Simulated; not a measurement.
# Pt5AsSr, r2SCAN: a self-consistent calculation at fixed positions

Program: an electronic-structure code (development build), plane waves with its own PAW datasets. The cell is a known structure type with other elements put in, then strained and with its atoms displaced. It was generated, and needn't be a real material.

## Input

Lengths are in Å, energies in eV and positions fractional. Keys for the starting density, mixing and convergence are left out.

```yaml
crystal:
  lattice:
    - [4.196868, 0.040431, 0.146899]
    - [0.040431, 4.087384, 0.031723]
    - [0.265034, 0.057235, 7.420185]
  atoms:
    - { symbol: Pt, position: [0.989885, 0.475495, 0.271525] }
    - { symbol: Pt, position: [0.459472, 0.032464, 0.277619] }
    - { symbol: Pt, position: [0.012625, 0.505165, 0.728006] }
    - { symbol: Pt, position: [0.501093, 0.979851, 0.706186] }
    - { symbol: Pt, position: [0.021533, 0.949134, 0.024826] }
    - { symbol: As, position: [0.967496, 0.994327, 0.506193] }
    - { symbol: Sr, position: [0.440967, 0.448443, 0.003508] }
kpoints:
  mp_grid: { grid: [4, 5, 3], shift: [0.0, 0.0, 0.0] }
magnetization:
  spin_polarized: false
scf:
  occupations: { method: fermi_dirac }
  lower_state_search: "off"
hamiltonian:
  pseudopotentials: { kind: paw }
  xc: r2scan
basis:
  ecutwfc: 500
```

## Result

- Free energy: -71104.4855 eV per cell, -10157.7836 eV per atom (its zero depends on the PAW datasets)
- Energy extrapolated to zero smearing: -71104.4435 eV per cell
- Valence electrons: 115
- k-points at the start of the run: 31
- Spin: not polarised

Electrons near each atom are the smooth valence density's integral over a sphere (radii in Å: Pt 1.40, As 1.40, Sr 1.40). The spheres may overlap, only waves up to 11 Å⁻¹ are summed, and the values aren't ionic charges.

| Atom | Electrons |
|---|---|
| Pt 1 | 17.08 |
| Pt 2 | 17.03 |
| Pt 3 | 16.95 |
| Pt 4 | 16.98 |
| Pt 5 | 17.08 |
| As 6 | 14.29 |
| Sr 7 | 8.57 |

Long-wave Fourier components of the smooth valence density, as its integral over the cell times exp(-iG·r), in electrons:

| h k l | d, Å | Re | Im |
|---|---|---|---|
| 0 0 1 | 7.406 | -0.73 | -2.59 |
| 1 0 0 | 4.188 | 19.5 | -5.42 |
| 0 1 0 | 4.087 | 18.3 | -0.03 |
| 1 0 1 | 3.761 | -3.63 | -7.19 |
| 0 0 2 | 3.703 | -18.3 | -7.52 |
| 0 1 1 | 3.600 | -12.5 | 0.34 |
| 0 1 -1 | 3.556 | -0.91 | 3.46 |
| 1 0 -1 | 3.541 | 0.20 | -3.88 |
| 1 1 0 | 2.953 | -18.8 | 4.33 |
| 1 -1 0 | 2.898 | -17.3 | -4.62 |
| 1 0 2 | 2.877 | 13.8 | -0.21 |
| 1 1 1 | 2.801 | 8.68 | 1.72 |
| 0 1 2 | 2.764 | 18.8 | -1.25 |
| 1 -1 1 | 2.735 | 4.61 | -7.34 |

This state isn't known to be the ground state.
